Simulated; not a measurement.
# BeK4As2, a composed functional: a self-consistent calculation at fixed positions

Program: an electronic-structure code (development build), plane waves with its own PAW datasets. The cell matches entry 8104384 of the Crystallography Open Database, at 1.001 times its volume per atom.

## Input

Lengths are in Å, energies in eV and positions fractional. Keys for the starting density, mixing and convergence are left out.

```yaml
crystal:
  lattice:
    - [2.840908, 4.920597, 0.0]
    - [-2.840908, 4.920597, 0.0]
    - [0.0, -3.280395, 8.601691]
  atoms:
    - { symbol: Be, position: [0.0, 0.0, 0.0] }
    - { symbol: K, position: [0.37615, 0.37615, 0.12845] }
    - { symbol: K, position: [0.62385, 0.62385, 0.87155] }
    - { symbol: As, position: [0.07985, 0.07985, 0.23955] }
    - { symbol: As, position: [0.92015, 0.92015, 0.76045] }
    - { symbol: K, position: [0.20833, 0.20833, 0.62499] }
    - { symbol: K, position: [0.79167, 0.79167, 0.37501] }
kpoints:
  mp_grid: { grid: [3, 3, 1], shift: [0, 0, 0] }
magnetization:
  spin_polarized: false
scf:
  occupations: { method: fermi_dirac }
hamiltonian:
  pseudopotentials: { kind: paw }
  xc:
    exchange: pbe
    correlation: pbe
    exx: { coeff: 0.194, omega: 0.288 }
basis:
  ecutwfc: 420
```

## Result

The hybrid ran on the mesh above. Its free energy and density were then corrected to a 4×4×2 mesh, by adding the change that a PBE run showed between the two meshes.

- Free energy: -15963.7912 eV per cell, -2280.5416 eV per atom (its zero depends on the PAW datasets)
- Valence electrons: 68
- k-points at the start of the run: 4
- Spin: not polarised

Electrons near each atom are the smooth valence density's integral over a sphere (radii in Å: Be 1.31, K 1.40, As 1.40). The spheres may overlap, only waves up to 11 Å⁻¹ are summed, and the values aren't ionic charges.

| Atom | Electrons |
|---|---|
| Be 1 | 2.09 |
| K 2 | 7.83 |
| K 3 | 7.83 |
| As 4 | 14.11 |
| As 5 | 14.11 |
| K 6 | 7.83 |
| K 7 | 7.83 |

Long-wave Fourier components of the smooth valence density, as its integral over the cell times exp(-iG·r), in electrons:

| h k l | d, Å | Re | Im |
|---|---|---|---|
| 0 0 1 | 8.602 | 3.39 | 0.00 |
| 0 1 0 | 4.833 | 17.7 | 0.00 |
| 1 0 0 | 4.833 | 17.7 | 0.00 |
| 1 1 -1 | 4.833 | 17.7 | 0.00 |
| 0 1 -1 | 4.598 | 3.39 | 0.00 |
| 1 0 -1 | 4.598 | 3.39 | 0.00 |
| 1 1 0 | 4.598 | 3.39 | 0.00 |
| 0 0 2 | 4.301 | -24.2 | 0.00 |
| 0 1 1 | 3.912 | -15.2 | 0.00 |
| 1 0 1 | 3.912 | -15.2 | 0.00 |
| 1 1 -2 | 3.912 | -15.2 | 0.00 |
| 0 1 -2 | 3.561 | 2.32 | 0.00 |
| 1 0 -2 | 3.561 | 2.32 | 0.00 |
| 1 1 1 | 3.561 | 2.32 | 0.00 |

This state isn't known to be the ground state.
